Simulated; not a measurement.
# Zn2CuHf, r2SCANh: a self-consistent calculation at fixed positions

Program: an electronic-structure code (development build), plane waves with its own PAW datasets. The cell is a known structure type with other elements put in, then strained and with its atoms displaced. It was generated, and needn't be a real material.

## Input

Lengths are in Å, energies in eV and positions fractional. Keys for the starting density, mixing and convergence are left out.

```yaml
crystal:
  lattice:
    - [-0.082792, 2.995875, 3.066599]
    - [2.994982, -0.086929, 3.070735]
    - [3.126128, 3.131158, -0.218075]
  atoms:
    - { symbol: Zn, position: [0.950431, 0.055544, 0.992894] }
    - { symbol: Zn, position: [0.732839, 0.729537, 0.766073] }
    - { symbol: Cu, position: [0.512235, 0.498633, 0.458701], spin: 1.0 }
    - { symbol: Hf, position: [0.269944, 0.244149, 0.260043] }
kpoints:
  mp_grid: { grid: [3, 3, 3], shift: [0, 0, 0] }
magnetization:
  spin_polarized: true
scf:
  occupations: { method: fermi_dirac }
hamiltonian:
  pseudopotentials: { kind: paw }
  xc: r2scanh
basis:
  ecutwfc: 500
```

## Result

The hybrid ran on the mesh above. Its free energy and density were then corrected to a 5×5×5 mesh, by adding the change that an r2SCAN run showed between the two meshes.

- Free energy: -29011.7063 eV per cell, -7252.9266 eV per atom (its zero depends on the PAW datasets)
- Valence electrons: 69
- k-points at the start of the run: 14
- Spin: collinear, with every site's spin moment under 0.01 μB

Electrons near each atom are the smooth valence density's integral over a sphere (radii in Å: Zn 1.40, Cu 1.40, Hf 1.40). The spheres may overlap, only waves up to 11 Å⁻¹ are summed, and the values aren't ionic charges.

| Atom | Electrons |
|---|---|
| Zn 1 | 11.64 |
| Zn 2 | 11.40 |
| Cu 3 | 18.82 |
| Hf 4 | 24.05 |

Long-wave Fourier components of the smooth valence density, as its integral over the cell times exp(-iG·r), in electrons:

| h k l | d, Å | Re | Im |
|---|---|---|---|
| 0 0 1 | 3.796 | -6.28 | -14.0 |
| 0 1 0 | 3.592 | -7.47 | -13.3 |
| 1 0 0 | 3.586 | -10.3 | -5.84 |
| 1 1 1 | 3.463 | -1.99 | 6.72 |
| 1 1 0 | 3.166 | -2.71 | -1.78 |
| 1 0 1 | 3.101 | -3.36 | 9.01 |
| 0 1 1 | 3.096 | -3.77 | 1.56 |
| 0 1 -1 | 2.297 | 39.7 | -2.83 |
| 1 0 -1 | 2.292 | 39.6 | -1.66 |
| 1 1 2 | 2.204 | 37.9 | 3.06 |
| 1 -1 0 | 2.178 | 37.3 | 0.87 |
| 1 2 1 | 2.143 | 37.5 | 0.40 |
| 2 1 1 | 2.142 | 37.3 | 1.56 |
| 1 1 -1 | 1.981 | -6.80 | -2.98 |

This state isn't known to be the ground state.
